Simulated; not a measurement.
# N2C4H4, HSE06: a self-consistent calculation at fixed positions

Program: an electronic-structure code (development build), plane waves with its own PAW datasets. The system is an isolated atom, molecule or cluster in a periodic box.

## Input

Lengths are in Å, energies in eV and positions fractional. Keys for the starting density, mixing and convergence are left out.

```yaml
crystal:
  lattice:
    - [14.763239, 0.0, 0.0]
    - [0.0, 14.807151, 0.0]
    - [0.0, 0.0, 13.767676]
  atoms:
    - { symbol: "N", position: [0.498721196, 0.404832283, 0.424411248] }
    - { symbol: "N", position: [0.560272351, 0.455866424, 0.402219346] }
    - { symbol: C, position: [0.570270998, 0.54270148, 0.446501964] }
    - { symbol: C, position: [0.502459313, 0.562947286, 0.521047976] }
    - { symbol: C, position: [0.436957661, 0.499926162, 0.539027449] }
    - { symbol: C, position: [0.432586637, 0.41686169, 0.497588512] }
    - { symbol: H, position: [0.62490442, 0.584412201, 0.428772253] }
    - { symbol: H, position: [0.511237776, 0.626016798, 0.558345604] }
    - { symbol: H, position: [0.390540894, 0.518978237, 0.597780654] }
    - { symbol: H, position: [0.37509558, 0.373983202, 0.507670379] }
kpoints:
  mp_grid: { grid: [1, 1, 1], shift: [0, 0, 0] }
magnetization:
  spin_polarized: false
scf:
  occupations: { method: fermi_dirac }
hamiltonian:
  pseudopotentials: { kind: paw }
  xc: hse06
basis:
  ecutwfc: 420
```

## Result

- Free energy: -1832.3153 eV per cell, -183.2315 eV per atom (its zero depends on the PAW datasets)
- Valence electrons: 30
- k-points at the start of the run: 1
- Spin: not polarised

Electrons near each atom are the smooth valence density's integral over a sphere (radii in Å: N 1.02, C 1.06, H 0.66). The spheres may overlap, only waves up to 11 Å⁻¹ are summed, and the values aren't ionic charges.

| Atom | Electrons |
|---|---|
| N 1 | 5.67 |
| N 2 | 5.64 |
| C 3 | 4.54 |
| C 4 | 4.64 |
| C 5 | 4.81 |
| C 6 | 4.74 |
| H 7 | 0.93 |
| H 8 | 0.89 |
| H 9 | 0.87 |
| H 10 | 0.89 |

Long-wave Fourier components of the smooth valence density, as its integral over the cell times exp(-iG·r), in electrons:

| h k l | d, Å | Re | Im |
|---|---|---|---|
| 0 1 0 | 14.807 | -26.6 | -3.10 |
| 1 0 0 | 14.763 | -27.2 | -0.06 |
| 0 0 1 | 13.768 | -27.0 | -4.62 |
| 1 1 0 | 10.455 | 22.7 | 2.73 |
| 1 -1 0 | 10.455 | 25.6 | -2.95 |
| 0 1 1 | 10.083 | 21.9 | 6.64 |
| 0 1 -1 | 10.083 | 26.1 | -1.42 |
| 1 0 1 | 10.069 | 27.1 | 4.69 |
| 1 0 -1 | 10.069 | 22.0 | -3.86 |
| 1 1 1 | 8.326 | -20.7 | -6.33 |
| 1 1 -1 | 8.326 | -20.0 | 1.17 |
| 1 -1 1 | 8.326 | -27.6 | -1.57 |
| 1 -1 -1 | 8.326 | -18.8 | 5.86 |
| 0 2 0 | 7.404 | 18.1 | 4.67 |

This state isn't known to be the ground state.
